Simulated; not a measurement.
# Sr6Ge4N4, PBE: a self-consistent calculation at fixed positions

Program: an electronic-structure code (development build), plane waves with its own PAW datasets. The cell is strained, with displaced atoms. It was generated, and needn't be a real material.

## Input

Lengths are in Å, energies in eV and positions fractional. Keys for the starting density, mixing and convergence are left out.

```yaml
crystal:
  lattice:
    - [9.192898, -0.168837, 0.029658]
    - [-0.072586, 3.792854, -0.107735]
    - [-3.715945, -0.178668, 8.886533]
  atoms:
    - { symbol: Sr, position: [0.317416, 0.259087, 0.944412] }
    - { symbol: Sr, position: [0.681802, 0.754448, 0.059564] }
    - { symbol: Sr, position: [0.519867, 0.245122, 0.670844] }
    - { symbol: Sr, position: [0.480822, 0.749468, 0.333318] }
    - { symbol: Sr, position: [0.11409, 0.247839, 0.351466] }
    - { symbol: Sr, position: [0.879709, 0.755549, 0.640765] }
    - { symbol: Ge, position: [0.759311, 0.251353, 0.348576] }
    - { symbol: Ge, position: [0.242458, 0.757203, 0.65178] }
    - { symbol: Ge, position: [0.912601, 0.254325, 0.946626] }
    - { symbol: Ge, position: [0.084577, 0.749815, 0.056612] }
    - { symbol: "N", position: [0.67894, 0.250533, 0.510876] }
    - { symbol: "N", position: [0.317324, 0.754246, 0.48865] }
    - { symbol: "N", position: [0.575923, 0.253766, 0.180514] }
    - { symbol: "N", position: [0.430147, 0.74935, 0.823135] }
kpoints:
  mp_grid: { grid: [2, 5, 2], shift: [0.0, 0.0, 0.0] }
magnetization:
  spin_polarized: false
scf:
  occupations: { method: fermi_dirac }
  lower_state_search: "off"
hamiltonian:
  pseudopotentials: { kind: paw }
  xc: pbe
basis:
  ecutwfc: 420
```

## Result

- Free energy: -39990.1474 eV per cell, -2856.4391 eV per atom (its zero depends on the PAW datasets)
- Energy extrapolated to zero smearing: -39990.1096 eV per cell
- Valence electrons: 136
- k-points at the start of the run: 12
- Spin: not polarised

Electrons near each atom are the smooth valence density's integral over a sphere (radii in Å: Sr 1.40, Ge 1.40, N 1.02). The spheres may overlap, only waves up to 11 Å⁻¹ are summed, and the values aren't ionic charges.

| Atom | Electrons |
|---|---|
| Sr 1 | 8.11 |
| Sr 2 | 8.13 |
| Sr 3 | 8.16 |
| Sr 4 | 8.16 |
| Sr 5 | 8.08 |
| Sr 6 | 8.08 |
| Ge 7 | 13.48 |
| Ge 8 | 13.43 |
| Ge 9 | 13.02 |
| Ge 10 | 13.03 |
| N 11 | 4.77 |
| N 12 | 4.77 |
| N 13 | 4.85 |
| N 14 | 4.81 |

Long-wave Fourier components of the smooth valence density, as its integral over the cell times exp(-iG·r), in electrons:

| h k l | d, Å | Re | Im |
|---|---|---|---|
| 0 0 1 | 8.888 | 1.18 | -0.66 |
| 1 0 0 | 8.482 | -0.44 | 0.59 |
| 1 0 -1 | 7.818 | -0.02 | 0.63 |
| 1 0 1 | 5.216 | 27.9 | -0.82 |
| 1 0 -2 | 4.759 | 23.8 | 0.73 |
| 2 0 -1 | 4.571 | 38.4 | 0.22 |
| 0 0 2 | 4.444 | 13.5 | -0.42 |
| 2 0 0 | 4.241 | -6.68 | 0.04 |
| 2 0 -2 | 3.909 | 12.1 | 0.61 |
| 0 1 0 | 3.786 | 0.41 | 0.00 |
| 0 1 -1 | 3.556 | 10.4 | -0.86 |
| 1 -1 0 | 3.532 | -26.6 | -0.15 |
| 1 0 2 | 3.432 | 6.55 | -0.16 |
| 0 1 1 | 3.415 | -12.2 | 0.19 |

This state isn't known to be the ground state.
